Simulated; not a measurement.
# PtCuO2, PBE0: a self-consistent calculation at fixed positions

Program: an electronic-structure code (development build), plane waves with its own PAW datasets. The cell is a known structure type with other elements put in, then strained and with its atoms displaced. It was generated, and needn't be a real material.

## Input

Lengths are in Å, energies in eV and positions fractional. Keys for the starting density, mixing and convergence are left out.

```yaml
crystal:
  lattice:
    - [3.119487, -0.000877, 0.006613]
    - [-1.560503, 2.701483, -0.004769]
    - [0.012811, -1.803835, 5.80755]
  atoms:
    - { symbol: Pt, position: [0.485458, 0.031666, 0.539216], spin: 0.0 }
    - { symbol: Cu, position: [0.0559, 0.033214, 0.97471], spin: 1.0 }
    - { symbol: O, position: [0.139759, 0.218914, 0.365134], spin: 0.0 }
    - { symbol: O, position: [0.803269, 0.805955, 0.673694], spin: 0.0 }
kpoints:
  mp_grid: { grid: [7, 7, 3], shift: [0, 0, 0] }
magnetization:
  spin_polarized: true
scf:
  occupations: { method: methfessel_paxton, width: 0.2173 }
hamiltonian:
  pseudopotentials: { kind: paw }
  xc: pbe0
basis:
  ecutwfc: 420
```

## Result

- Free energy: -20275.0348 eV per cell, -5068.7587 eV per atom (its zero depends on the PAW datasets)
- Energy extrapolated to zero smearing: -20275.0351 eV per cell
- Valence electrons: 49
- k-points at the start of the run: 74
- Spin: collinear
- Total spin moment of the cell: about 1.0 μB

Electrons near each atom are the smooth valence density's integral over a sphere (radii in Å: Pt 1.40, Cu 1.40, O 0.95). The spheres may overlap, only waves up to 11 Å⁻¹ are summed, and the values aren't ionic charges. The spin moments are the program's own, from other spheres that don't overlap.

| Atom | Electrons | Spin moment, μB |
|---|---|---|
| Pt 1 | 17.94 | 0.41 |
| Cu 2 | 18.64 | 0.05 |
| O 3 | 5.75 | 0.14 |
| O 4 | 6.01 | 0.14 |

Long-wave Fourier components of the smooth valence density, as its integral over the cell times exp(-iG·r), in electrons:

| h k l | d, Å | Re | Im |
|---|---|---|---|
| 0 0 1 | 5.806 | -3.93 | 7.25 |
| 0 0 2 | 2.903 | 19.7 | 0.41 |
| 1 0 0 | 2.670 | 7.35 | -4.86 |
| 0 1 -1 | 2.670 | 8.49 | -5.19 |
| 1 -1 0 | 2.668 | 12.1 | -2.70 |
| 1 -1 1 | 2.584 | 20.1 | 0.27 |
| 0 1 0 | 2.579 | 24.5 | -4.79 |
| 1 0 -1 | 2.577 | 23.8 | -2.50 |
| 1 0 1 | 2.298 | 13.3 | -4.06 |
| 0 1 -2 | 2.296 | 11.6 | -5.22 |
| 1 -1 -1 | 2.292 | 14.0 | -1.65 |
| 1 -1 2 | 2.139 | 1.02 | 3.55 |
| 0 1 1 | 2.134 | -0.45 | 3.74 |
| 1 0 -2 | 2.131 | -2.29 | -14.0 |

This state isn't known to be the ground state.
